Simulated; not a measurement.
# Sc2Bi2Au2, PBE: a self-consistent calculation at fixed positions

Program: an electronic-structure code (development build), plane waves with its own PAW datasets. The cell is a known structure type with other elements put in, then strained and with its atoms displaced. It was generated, and needn't be a real material.

## Input

Lengths are in Å, energies in eV and positions fractional. Keys for the starting density, mixing and convergence are left out.

```yaml
crystal:
  lattice:
    - [4.582424, -0.049109, -0.012993]
    - [-2.333741, 4.010916, -0.029366]
    - [-0.020986, -0.066885, 7.393361]
  atoms:
    - { symbol: Sc, position: [0.024251, 0.998739, 0.52419] }
    - { symbol: Bi, position: [0.634925, 0.308553, 0.185954] }
    - { symbol: Bi, position: [0.670521, 0.324719, 0.788298] }
    - { symbol: Sc, position: [0.996957, 0.041739, 0.984793] }
    - { symbol: Au, position: [0.373175, 0.655966, 0.310069] }
    - { symbol: Au, position: [0.391573, 0.706201, 0.710994] }
kpoints:
  mp_grid: { grid: [5, 5, 3], shift: [0.0, 0.0, 0.0] }
magnetization:
  spin_polarized: false
scf:
  occupations: { method: fermi_dirac }
  lower_state_search: "off"
hamiltonian:
  pseudopotentials: { kind: paw }
  xc: pbe
basis:
  ecutwfc: 420
```

## Result

- Free energy: -55364.2646 eV per cell, -9227.3774 eV per atom (its zero depends on the PAW datasets)
- Energy extrapolated to zero smearing: -55364.1810 eV per cell
- Valence electrons: 90
- k-points at the start of the run: 38
- Spin: not polarised

Electrons near each atom are the smooth valence density's integral over a sphere (radii in Å: Sc 1.40, Bi 1.40, Au 1.40). The spheres may overlap, only waves up to 11 Å⁻¹ are summed, and the values aren't ionic charges.

| Atom | Electrons |
|---|---|
| Sc 1 | 9.41 |
| Bi 2 | 13.07 |
| Bi 3 | 13.17 |
| Sc 4 | 9.57 |
| Au 5 | 17.93 |
| Au 6 | 18.06 |

Long-wave Fourier components of the smooth valence density, as its integral over the cell times exp(-iG·r), in electrons:

| h k l | d, Å | Re | Im |
|---|---|---|---|
| 0 0 1 | 7.392 | -2.25 | 3.79 |
| 1 -1 0 | 4.009 | -4.02 | 10.7 |
| 0 1 0 | 3.985 | -4.92 | 5.16 |
| 1 0 0 | 3.936 | -17.2 | -3.75 |
| 0 0 2 | 3.696 | -22.9 | -0.34 |
| 0 1 -1 | 3.535 | 3.08 | -18.7 |
| 1 -1 1 | 3.530 | -0.68 | -11.6 |
| 1 -1 -1 | 3.519 | -0.85 | -7.68 |
| 1 0 -1 | 3.494 | 4.71 | 9.56 |
| 0 1 1 | 3.482 | -0.73 | -10.2 |
| 1 0 1 | 3.454 | 0.59 | 12.9 |
| 0 1 -2 | 2.735 | 25.3 | -3.79 |
| 1 -1 2 | 2.723 | 16.9 | -5.68 |
| 1 0 -2 | 2.713 | 27.2 | 1.56 |

This state isn't known to be the ground state.
